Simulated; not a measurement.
# Yb2Ge4Al4, PBE: a self-consistent calculation at fixed positions

Program: an electronic-structure code (development build), plane waves with its own PAW datasets. The cell matches entry 1519095 of the Crystallography Open Database, at 1.012 times its volume per atom.

## Input

Lengths are in Å, energies in eV and positions fractional. Keys for the starting density, mixing and convergence are left out.

```yaml
crystal:
  lattice:
    - [4.19623755, 0.0, 0.0]
    - [-4.19623755, 7.26809631, 0.0]
    - [0.0, 0.0, 7.09815822]
  atoms:
    - { symbol: Yb, position: [0.0, 0.0, 0.0] }
    - { symbol: Yb, position: [0.0, 0.5, 0.0] }
    - { symbol: Ge, position: [0.33333, 0.333335, 0.2585] }
    - { symbol: Ge, position: [0.33333, 0.833335, 0.2585] }
    - { symbol: Ge, position: [0.66667, 0.166665, 0.7415] }
    - { symbol: Ge, position: [0.66667, 0.666665, 0.7415] }
    - { symbol: Al, position: [0.33333, 0.333335, 0.6323] }
    - { symbol: Al, position: [0.33333, 0.833335, 0.6323] }
    - { symbol: Al, position: [0.66667, 0.166665, 0.3677] }
    - { symbol: Al, position: [0.66667, 0.666665, 0.3677] }
kpoints:
  mp_grid: { grid: [5, 3, 3], shift: [0.0, 0.5, 0.5] }
magnetization:
  spin_polarized: false
scf:
  occupations: { method: fermi_dirac, width: 0.1032 }
hamiltonian:
  pseudopotentials: { kind: paw }
  xc: pbe
basis:
  ecutwfc: 420
```

## Result

- Free energy: -46924.0326 eV per cell, -4692.4033 eV per atom (its zero depends on the PAW datasets)
- Energy extrapolated to zero smearing: -46923.9309 eV per cell
- Valence electrons: 116
- k-points at the start of the run: 23
- Spin: not polarised

Electrons near each atom are the smooth valence density's integral over a sphere (radii in Å: Yb 1.40, Ge 1.40, Al 1.40). The spheres may overlap, only waves up to 11 Å⁻¹ are summed, and the values aren't ionic charges.

| Atom | Electrons |
|---|---|
| Yb 1 | 22.04 |
| Yb 2 | 22.04 |
| Ge 3 | 13.23 |
| Ge 4 | 13.23 |
| Ge 5 | 13.23 |
| Ge 6 | 13.23 |
| Al 7 | 2.12 |
| Al 8 | 2.12 |
| Al 9 | 2.12 |
| Al 10 | 2.12 |

Long-wave Fourier components of the smooth valence density, as its integral over the cell times exp(-iG·r), in electrons:

| h k l | d, Å | Re | Im |
|---|---|---|---|
| 0 0 1 | 7.098 | 35.3 | 0.00 |
| 1 0 0 | 3.634 | 12.9 | 0.00 |
| 1 -2 0 | 3.634 | 12.9 | 0.00 |
| 0 2 0 | 3.634 | 12.9 | 0.00 |
| 0 0 2 | 3.549 | -6.79 | 0.00 |
| 1 0 1 | 3.235 | 2.77 | 0.00 |
| 1 0 -1 | 3.235 | 69.6 | 0.00 |
| 1 -2 1 | 3.235 | 69.7 | 0.00 |
| 1 -2 -1 | 3.235 | 2.76 | 0.00 |
| 0 2 1 | 3.235 | 69.7 | 0.00 |
| 0 2 -1 | 3.235 | 2.77 | 0.00 |
| 1 0 2 | 2.539 | 49.6 | 0.00 |
| 1 0 -2 | 2.539 | 44.1 | 0.00 |
| 1 -2 2 | 2.539 | 44.1 | 0.00 |

This state isn't known to be the ground state.
